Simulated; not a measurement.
# CaSnB2O6, r2SCAN: a self-consistent calculation at fixed positions

Program: an electronic-structure code (development build), plane waves with its own PAW datasets. The cell is disordered. It was generated, and needn't be a real material.

## Input

Lengths are in Å, energies in eV and positions fractional. Keys for the starting density, mixing and convergence are left out.

```yaml
crystal:
  lattice:
    - [4.725327, -0.546493, 0.641699]
    - [0.590865, 5.140459, 0.939272]
    - [-0.392258, 0.402188, 4.732498]
  atoms:
    - { symbol: Ca, position: [0.407261, 0.057686, 0.944137] }
    - { symbol: Sn, position: [0.827148, 0.800762, 0.5753] }
    - { symbol: B, position: [0.323118, 0.832342, 0.515148] }
    - { symbol: B, position: [0.512867, 0.56668, 0.322622] }
    - { symbol: O, position: [0.954649, 0.777354, 0.054441] }
    - { symbol: O, position: [0.922836, 0.448291, 0.020389] }
    - { symbol: O, position: [0.901272, 0.098065, 0.121369] }
    - { symbol: O, position: [0.642863, 0.213274, 0.356877] }
    - { symbol: O, position: [0.819046, 0.346219, 0.693009] }
    - { symbol: O, position: [0.478338, 0.553929, 0.916904] }
kpoints:
  mp_grid: { grid: [4, 4, 4], shift: [0.0, 0.0, 0.0] }
magnetization:
  spin_polarized: false
scf:
  occupations: { method: tetrahedron }
  lower_state_search: "off"
hamiltonian:
  pseudopotentials: { kind: paw }
  xc: r2scan
basis:
  ecutwfc: 500
```

## Result

- Free energy: -11564.1722 eV per cell, -1156.4172 eV per atom (its zero depends on the PAW datasets)
- Valence electrons: 66
- k-points at the start of the run: 36
- Spin: not polarised

Electrons near each atom are the smooth valence density's integral over a sphere (radii in Å: Ca 1.40, Sn 1.40, B 1.15, O 0.95). The spheres may overlap, only waves up to 11 Å⁻¹ are summed, and the values aren't ionic charges.

| Atom | Electrons |
|---|---|
| Ca 1 | 8.41 |
| Sn 2 | 12.15 |
| B 3 | 2.42 |
| B 4 | 2.23 |
| O 5 | 5.50 |
| O 6 | 5.37 |
| O 7 | 5.48 |
| O 8 | 5.46 |
| O 9 | 5.40 |
| O 10 | 5.48 |

Long-wave Fourier components of the smooth valence density, as the integral over the cell of the density times exp(-iG·r), in electrons:

| h k l | d, Å | Re | Im |
|---|---|---|---|
| 0 1 0 | 5.091 | 3.10 | 3.21 |
| 1 0 0 | 4.795 | 3.50 | 18.9 |
| 0 0 1 | 4.610 | 7.99 | 3.24 |
| 0 1 1 | 3.942 | -6.05 | -8.87 |
| 1 1 0 | 3.514 | 0.87 | 3.19 |
| 1 -1 0 | 3.468 | -0.71 | -7.24 |
| 1 0 1 | 3.388 | 0.38 | -9.47 |
| 1 0 -1 | 3.263 | 1.27 | -6.07 |
| 1 1 1 | 3.110 | 4.94 | -11.2 |
| 0 1 -1 | 3.058 | 1.90 | -0.58 |
| 1 -1 -1 | 2.984 | -5.50 | -2.70 |
| 1 -1 1 | 2.599 | -0.96 | 0.14 |
| 1 1 -1 | 2.559 | -4.64 | -0.20 |
| 0 2 0 | 2.545 | -3.11 | 0.60 |

This state isn't known to be the ground state.
